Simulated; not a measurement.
# Ni2C2O6, a composed functional: a self-consistent calculation at fixed positions

Program: an electronic-structure code (development build), plane waves with its own PAW datasets. The cell is strained, with displaced atoms. It was generated, and needn't be a real material.

## Input

Lengths are in Å, energies in eV and positions fractional. Keys for the starting density, mixing and convergence are left out.

```yaml
crystal:
  lattice:
    - [2.341172, 4.059817, 0.005739]
    - [-2.346549, 4.062921, 0.003897]
    - [-2.342791, 1.361277, 5.000611]
  atoms:
    - { symbol: Ni, position: [0.029888, 0.990873, 0.014858] }
    - { symbol: Ni, position: [0.500221, 0.004948, 0.500018] }
    - { symbol: C, position: [0.266839, 0.517876, 0.738225] }
    - { symbol: C, position: [0.748278, 0.504973, 0.241113] }
    - { symbol: O, position: [0.5221, 0.24586, 0.746549] }
    - { symbol: O, position: [0.253683, 0.75947, 0.763781] }
    - { symbol: O, position: [0.959841, 0.514763, 0.742524] }
    - { symbol: O, position: [0.460536, 0.793389, 0.220501] }
    - { symbol: O, position: [0.770089, 0.201384, 0.264468] }
    - { symbol: O, position: [0.014913, 0.524321, 0.225266] }
kpoints:
  mp_grid: { grid: [5, 5, 4], shift: [0.5, 0.5, 0.5] }
magnetization:
  spin_polarized: false
scf:
  occupations: { method: gaussian, width: 0.0557 }
  lower_state_search: "off"
hamiltonian:
  pseudopotentials: { kind: paw }
  xc:
    exchange: { pbe: { weight: 1.0, kappa: 1.009, mu: 0.2214 } }
    correlation: { pbe: { weight: 1.0, beta: 0.0513 } }
basis:
  ecutwfc: 420
```

## Result

- Free energy: -15605.4509 eV per cell, -1560.5451 eV per atom (its zero depends on the PAW datasets)
- Energy extrapolated to zero smearing: -15605.4449 eV per cell
- Valence electrons: 80
- k-points at the start of the run: 50
- Spin: not polarised

Electrons near each atom are the smooth valence density's integral over a sphere (radii in Å: Ni 1.38, C 1.06, O 0.95). The spheres may overlap, only waves up to 11 Å⁻¹ are summed, and the values aren't ionic charges.

| Atom | Electrons |
|---|---|
| Ni 1 | 17.65 |
| Ni 2 | 17.32 |
| C 3 | 6.26 |
| C 4 | 5.67 |
| O 5 | 6.04 |
| O 6 | 6.14 |
| O 7 | 5.75 |
| O 8 | 5.94 |
| O 9 | 5.89 |
| O 10 | 5.92 |

Long-wave Fourier components of the smooth valence density, as the integral over the cell of the density times exp(-iG·r), in electrons:

| h k l | d, Å | Re | Im |
|---|---|---|---|
| 0 0 1 | 5.000 | 1.30 | -1.28 |
| 0 1 1 | 3.922 | -0.27 | -0.64 |
| 1 0 0 | 3.919 | 0.00 | -2.54 |
| 1 1 0 | 3.918 | 0.88 | -0.62 |
| 1 1 1 | 3.575 | 16.9 | -3.74 |
| 0 1 0 | 3.571 | 17.7 | 1.94 |
| 1 0 -1 | 3.566 | 17.8 | -1.11 |
| 1 0 1 | 2.757 | 34.0 | -5.48 |
| 0 1 2 | 2.756 | 36.3 | -1.14 |
| 1 1 -1 | 2.752 | 34.4 | -2.87 |
| 0 0 2 | 2.500 | -1.49 | -4.47 |
| 1 1 2 | 2.416 | -2.46 | -1.48 |
| 0 1 -1 | 2.413 | -0.52 | 5.54 |
| 1 0 -2 | 2.410 | 0.16 | -0.26 |

This state isn't known to be the ground state. Spin polarisation was switched off, and a magnetic state may lie much lower.
